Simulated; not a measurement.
# Fe4P2O10, a composed functional: a self-consistent calculation at fixed positions

Program: an electronic-structure code (development build), plane waves with its own PAW datasets. The cell is a slab in vacuum. It was generated, and needn't be a real material.

## Input

Lengths are in Å, energies in eV and positions fractional. Keys for the starting density, mixing and convergence are left out.

```yaml
crystal:
  lattice:
    - [5.203162, 0.0, 0.0]
    - [2.800992, -6.535412, 0.0]
    - [0.0, 0.0, 17.266629]
  atoms:
    - { symbol: Fe, position: [0.379341, 0.209906, 0.176243], spin: 4.0 }
    - { symbol: Fe, position: [0.474738, 0.546999, 0.0451], spin: 4.0 }
    - { symbol: Fe, position: [0.878735, 0.20572, 0.178757], spin: 4.0 }
    - { symbol: Fe, position: [0.383619, 0.703137, 0.182382], spin: 4.0 }
    - { symbol: P, position: [0.835821, 0.827427, 0.074571] }
    - { symbol: P, position: [0.128472, 0.252616, 0.006926] }
    - { symbol: O, position: [0.126114, 0.695006, 0.261514] }
    - { symbol: O, position: [0.623095, 0.17748, 0.267169] }
    - { symbol: O, position: [0.636784, 0.695686, 0.265558] }
    - { symbol: O, position: [0.701237, 0.038866, 0.12882] }
    - { symbol: O, position: [0.631909, 0.728132, 0.094049] }
    - { symbol: O, position: [0.03549, 0.377129, 0.230974] }
    - { symbol: O, position: [0.132677, 0.728821, 0.095012] }
    - { symbol: O, position: [0.111088, 0.234409, 0.097663] }
    - { symbol: O, position: [0.524172, 0.417832, 0.147215] }
    - { symbol: O, position: [0.221488, 0.997168, 0.212655] }
kpoints:
  mp_grid: { grid: [4, 3, 1], shift: [0.0, 0.5, 0.0] }
magnetization:
  spin_polarized: true
scf:
  occupations: { method: fermi_dirac }
hamiltonian:
  pseudopotentials: { kind: paw }
  xc: { exchange: rpbe, correlation: lda }
basis:
  ecutwfc: 420
```

## Result

- Free energy: -25357.3873 eV per cell, -1584.8367 eV per atom (its zero depends on the PAW datasets)
- Energy extrapolated to zero smearing: -25357.2147 eV per cell
- Valence electrons: 134
- k-points at the start of the run: 7
- Spin: collinear
- Total spin moment of the cell: about 11.2 μB

Electrons near each atom are the smooth valence density's integral over a sphere (radii in Å: Fe 1.40, P 1.39, O 0.95). The spheres may overlap, only waves up to 11 Å⁻¹ are summed, and the values aren't ionic charges. The spin moments are the program's own, from other spheres that don't overlap.

| Atom | Electrons | Spin moment, μB |
|---|---|---|
| Fe 1 | 16.58 | 1.55 |
| Fe 2 | 15.53 | 3.06 |
| Fe 3 | 16.48 | 1.58 |
| Fe 4 | 16.31 | 1.51 |
| P 5 | 8.17 | 0.01 |
| P 6 | 5.14 | -0.12 |
| O 7 | 5.26 | 0.96 |
| O 8 | 5.38 | 0.28 |
| O 9 | 5.26 | 1.00 |
| O 10 | 5.90 | 0.08 |
| O 11 | 5.97 | 0.06 |
| O 12 | 5.46 | 0.27 |
| O 13 | 6.07 | 0.05 |
| O 14 | 5.93 | -0.08 |
| O 15 | 5.76 | 0.09 |
| O 16 | 5.58 | 0.07 |

Long-wave Fourier components of the smooth valence density, as its integral over the cell times exp(-iG·r), in electrons:

| h k l | d, Å | Re | Im |
|---|---|---|---|
| 0 0 1 | 17.267 | 67.2 | -98.2 |
| 0 0 2 | 8.633 | -32.4 | -75.3 |
| 0 1 0 | 6.535 | -8.80 | -7.40 |
| 0 1 1 | 6.112 | -17.6 | -1.72 |
| 0 1 -1 | 6.112 | -0.74 | -2.60 |
| 0 0 3 | 5.755 | -41.7 | -1.25 |
| 0 1 2 | 5.211 | -18.6 | 12.5 |
| 0 1 -2 | 5.211 | -3.78 | 9.02 |
| 1 1 0 | 4.884 | 20.8 | -7.94 |
| 1 0 0 | 4.782 | -19.9 | -10.7 |
| 1 1 1 | 4.699 | 8.36 | -18.5 |
| 1 1 -1 | 4.699 | 19.1 | 8.73 |
| 1 0 1 | 4.609 | -20.8 | 6.19 |
| 1 0 -1 | 4.609 | -5.48 | -18.8 |

This state isn't known to be the ground state.
